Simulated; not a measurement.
# Cr2Si6Ce, a composed functional: a self-consistent calculation at fixed positions

Program: an electronic-structure code (development build), plane waves with its own PAW datasets. The cell is a known structure type with other elements put in, at an estimated volume. It was generated, and needn't be a real material.

## Input

Lengths are in Å, energies in eV and positions fractional. Keys for the starting density, mixing and convergence are left out.

```yaml
crystal:
  lattice:
    - [0.0, 0.0, 3.618642]
    - [3.826288, -4.851686, 1.809321]
    - [3.826288, 4.851686, -1.809321]
  atoms:
    - { symbol: Cr, position: [0.152, 0.848, 0.152] }
    - { symbol: Cr, position: [0.848, 0.152, 0.848] }
    - { symbol: Si, position: [0.33, 0.88, 0.54] }
    - { symbol: Si, position: [0.67, 0.12, 0.46] }
    - { symbol: Si, position: [0.67, 0.54, 0.88] }
    - { symbol: Si, position: [0.33, 0.46, 0.12] }
    - { symbol: Si, position: [0.5, 0.865, 0.865] }
    - { symbol: Si, position: [0.5, 0.135, 0.135] }
    - { symbol: Ce, position: [0.0, 0.5, 0.5] }
kpoints:
  mp_grid: { grid: [5, 3, 3], shift: [0.0, 0.0, 0.0] }
magnetization:
  spin_polarized: false
scf:
  occupations: { method: tetrahedron }
  lower_state_search: "off"
hamiltonian:
  pseudopotentials: { kind: paw }
  xc:
    exchange: { pbe: { weight: 1.0, kappa: 0.786, mu: 0.1186 } }
    correlation: { pbe: { weight: 1.0, beta: 0.0773 } }
basis:
  ecutwfc: 420
```

## Result

- Free energy: -16848.7524 eV per cell, -1872.0836 eV per atom (its zero depends on the PAW datasets)
- Valence electrons: 64
- k-points at the start of the run: 16
- Spin: not polarised

Electrons near each atom are the smooth valence density's integral over a sphere (radii in Å: Cr 1.40, Si 1.40, Ce 1.40). The spheres may overlap, only waves up to 11 Å⁻¹ are summed, and the values aren't ionic charges.

| Atom | Electrons |
|---|---|
| Cr 1 | 13.66 |
| Cr 2 | 13.66 |
| Si 3 | 3.91 |
| Si 4 | 3.91 |
| Si 5 | 3.91 |
| Si 6 | 3.91 |
| Si 7 | 4.53 |
| Si 8 | 4.53 |
| Ce 9 | 9.52 |

Long-wave Fourier components of the smooth valence density, as its integral over the cell times exp(-iG·r), in electrons:

| h k l | d, Å | Re | Im |
|---|---|---|---|
| 0 0 1 | 6.009 | 7.72 | 0.00 |
| 0 1 0 | 6.009 | 7.72 | 0.00 |
| 0 1 -1 | 4.852 | -0.12 | 0.00 |
| 0 1 1 | 3.826 | 21.2 | 0.00 |
| 1 0 0 | 3.390 | 11.3 | 0.00 |
| 1 1 -1 | 3.390 | 11.3 | 0.00 |
| 1 0 -1 | 3.271 | 14.2 | 0.00 |
| 1 1 0 | 3.271 | 14.2 | 0.00 |
| 0 0 2 | 3.004 | -0.08 | 0.00 |
| 0 2 0 | 3.004 | -0.08 | 0.00 |
| 0 1 -2 | 2.979 | -20.0 | 0.00 |
| 0 2 -1 | 2.979 | -20.0 | 0.00 |
| 1 0 1 | 2.712 | -11.0 | 0.00 |
| 1 1 -2 | 2.712 | -11.0 | 0.00 |

This state isn't known to be the ground state.
